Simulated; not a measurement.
# W, a composed functional: a self-consistent calculation at fixed positions

Program: an electronic-structure code (development build), plane waves with its own PAW datasets. The system is an isolated atom, molecule or cluster in a periodic box.

## Input

Lengths are in Å, energies in eV and positions fractional. Keys for the starting density, mixing and convergence are left out.

```yaml
crystal:
  lattice:
    - [7.834355, 0.0, 0.0]
    - [0.0, 7.834355, 0.0]
    - [0.0, 0.0, 7.834355]
  atoms:
    - { symbol: W, position: [0.5, 0.5, 0.5], spin: 4.0 }
kpoints:
  mp_grid: { grid: [1, 1, 1], shift: [0, 0, 0] }
magnetization:
  spin_polarized: true
scf:
  occupations: { method: fermi_dirac }
hamiltonian:
  pseudopotentials: { kind: paw }
  xc: { preset: r2scan0, exx: 0.178 }
basis:
  ecutwfc: 500
```

## Result

- Free energy: -10386.8623 eV per cell, -10386.8623 eV per atom (its zero depends on the PAW datasets)
- Valence electrons: 14
- k-points at the start of the run: 1
- Spin: collinear
- Total spin moment of the cell: about 6.0 μB

Electrons near each atom are the smooth valence density's integral over a sphere (radii in Å: W 1.40). The spheres may overlap, only waves up to 11 Å⁻¹ are summed, and the values aren't ionic charges. The spin moments are the program's own, from other spheres that don't overlap.

| Atom | Electrons | Spin moment, μB |
|---|---|---|
| W 1 | 12.10 | 5.97 |

Long-wave Fourier components of the smooth valence density, as its integral over the cell times exp(-iG·r), in electrons:

| h k l | d, Å | Re | Im |
|---|---|---|---|
| 0 0 1 | 7.834 | -12.6 | 0.00 |
| 0 1 0 | 7.834 | -12.6 | 0.00 |
| 1 0 0 | 7.834 | -12.6 | 0.00 |
| 0 1 1 | 5.540 | 11.4 | 0.00 |
| 0 1 -1 | 5.540 | 11.4 | 0.00 |
| 1 0 1 | 5.540 | 11.4 | 0.00 |
| 1 0 -1 | 5.540 | 11.4 | 0.00 |
| 1 1 0 | 5.540 | 11.4 | 0.00 |
| 1 -1 0 | 5.540 | 11.4 | 0.00 |
| 1 1 1 | 4.523 | -10.3 | 0.00 |
| 1 1 -1 | 4.523 | -10.3 | 0.00 |
| 1 -1 1 | 4.523 | -10.3 | 0.00 |
| 1 -1 -1 | 4.523 | -10.3 | 0.00 |
| 0 0 2 | 3.917 | 9.46 | 0.00 |

This state isn't known to be the ground state.
